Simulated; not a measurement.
# Cd8Li16Ge8, r2SCAN: a self-consistent calculation at fixed positions

Program: an electronic-structure code (development build), plane waves with its own PAW datasets. The cell is a crystal's, with a point defect. It was generated, and needn't be a real material.

## Input

Lengths are in Å, energies in eV and positions fractional. Keys for the starting density, mixing and convergence are left out.

```yaml
crystal:
  lattice:
    - [-2.9592, 6.200774, 2.927659]
    - [6.535832, -0.019359, 6.511468]
    - [3.077526, 6.338459, -3.084702]
  atoms:
    - { symbol: Cd, position: [0.364068, 0.764117, 0.389403] }
    - { symbol: Cd, position: [0.405419, 0.229418, 0.379107] }
    - { symbol: Cd, position: [0.869242, 0.975375, 0.382782] }
    - { symbol: Cd, position: [0.868527, 0.228844, 0.891383] }
    - { symbol: Cd, position: [0.886817, 0.527984, 0.338046] }
    - { symbol: Cd, position: [0.906506, 0.728419, 0.867252] }
    - { symbol: Cd, position: [0.412305, 0.476888, 0.866796] }
    - { symbol: Cd, position: [0.410344, 0.996122, 0.85485] }
    - { symbol: Li, position: [0.273902, 0.493528, 0.254833] }
    - { symbol: Ge, position: [0.23146, 0.966898, 0.266116] }
    - { symbol: Ge, position: [0.776962, 0.733552, 0.286317] }
    - { symbol: Ge, position: [0.742249, 0.026882, 0.757827] }
    - { symbol: Ge, position: [0.758776, 0.242678, 0.22709] }
    - { symbol: Ge, position: [0.718835, 0.487759, 0.766202] }
    - { symbol: Ge, position: [0.261884, 0.265588, 0.73317] }
    - { symbol: Ge, position: [0.23563, 0.734453, 0.74208] }
    - { symbol: Li, position: [0.020598, 0.990221, 0.984957] }
    - { symbol: Li, position: [0.00435, 0.513036, 0.997328] }
    - { symbol: Li, position: [0.484365, 0.48337, 0.513834] }
    - { symbol: Li, position: [0.478058, 0.747415, 0.021606] }
    - { symbol: Li, position: [0.46896, 0.990244, 0.501288] }
    - { symbol: Li, position: [0.503556, 0.241506, 0.020646] }
    - { symbol: Li, position: [0.971315, 0.287107, 0.500074] }
    - { symbol: Ge, position: [0.031794, 0.79613, 0.484779] }
    - { symbol: Li, position: [0.119294, 0.244573, 0.128219] }
    - { symbol: Li, position: [0.104348, 0.736768, 0.143229] }
    - { symbol: Li, position: [0.606474, 0.783262, 0.633077] }
    - { symbol: Li, position: [0.619684, 0.974025, 0.125773] }
    - { symbol: Li, position: [0.647585, 0.2238, 0.60597] }
    - { symbol: Li, position: [0.601702, 0.51371, 0.15148] }
    - { symbol: Li, position: [0.096327, 0.462193, 0.648242] }
    - { symbol: Li, position: [0.175925, 0.00099, 0.585057] }
kpoints:
  mp_grid: { grid: [3, 2, 3], shift: [0.5, 0.5, 0.0] }
magnetization:
  spin_polarized: false
scf:
  occupations: { method: methfessel_paxton, width: 0.0243 }
  lower_state_search: "off"
hamiltonian:
  pseudopotentials: { kind: paw }
  xc: r2scan
basis:
  ecutwfc: 500
```

## Result

- Free energy: -103847.9101 eV per cell, -3245.2472 eV per atom (its zero depends on the PAW datasets)
- Energy extrapolated to zero smearing: -103847.9101 eV per cell
- Valence electrons: 320
- k-points at the start of the run: 9
- Spin: not polarised

Electrons near each atom are the smooth valence density's integral over a sphere (radii in Å: Cd 1.40, Li 1.40, Ge 1.40). The spheres may overlap, only waves up to 11 Å⁻¹ are summed, and the values aren't ionic charges.

| Atom | Electrons |
|---|---|
| Cd 1 | 19.20 |
| Cd 2 | 19.04 |
| Cd 3 | 19.13 |
| Cd 4 | 19.06 |
| Cd 5 | 19.11 |
| Cd 6 | 18.99 |
| Cd 7 | 19.21 |
| Cd 8 | 18.99 |
| Li 9 | 2.81 |
| Ge 10 | 13.27 |
| Ge 11 | 13.40 |
| Ge 12 | 13.25 |
| Ge 13 | 13.14 |
| Ge 14 | 13.29 |
| Ge 15 | 13.06 |
| Ge 16 | 13.18 |
| Li 17 | 2.72 |
| Li 18 | 2.91 |
| Li 19 | 2.80 |
| Li 20 | 2.73 |
| Li 21 | 3.01 |
| Li 22 | 2.84 |
| Li 23 | 2.71 |
| Ge 24 | 13.40 |
| Li 25 | 2.69 |
| Li 26 | 3.10 |
| Li 27 | 2.88 |
| Li 28 | 2.75 |
| Li 29 | 2.90 |
| Li 30 | 2.74 |
| Li 31 | 2.83 |
| Li 32 | 3.05 |

Long-wave Fourier components of the smooth valence density, as the integral over the cell of the density times exp(-iG·r), in electrons:

| h k l | d, Å | Re | Im |
|---|---|---|---|
| 0 1 0 | 9.226 | 15.3 | 13.7 |
| 0 0 1 | 7.151 | -14.2 | 9.24 |
| 1 0 0 | 6.943 | 6.39 | 11.8 |
| 1 0 1 | 6.267 | 4.88 | -0.95 |
| 0 1 1 | 5.654 | -2.17 | -30.2 |
| 0 1 -1 | 5.649 | -23.0 | -9.96 |
| 1 -1 0 | 5.563 | -9.75 | -33.9 |
| 1 1 0 | 5.532 | 9.96 | 14.3 |
| 1 -1 1 | 5.195 | -22.7 | 14.3 |
| 1 1 1 | 5.174 | -9.87 | -6.25 |
| 0 2 0 | 4.613 | -18.5 | 2.92 |
| 1 0 -1 | 4.258 | -16.4 | 24.2 |
| 0 2 1 | 3.878 | 13.6 | 0.03 |
| 0 2 -1 | 3.875 | 9.50 | -22.7 |

This state isn't known to be the ground state.
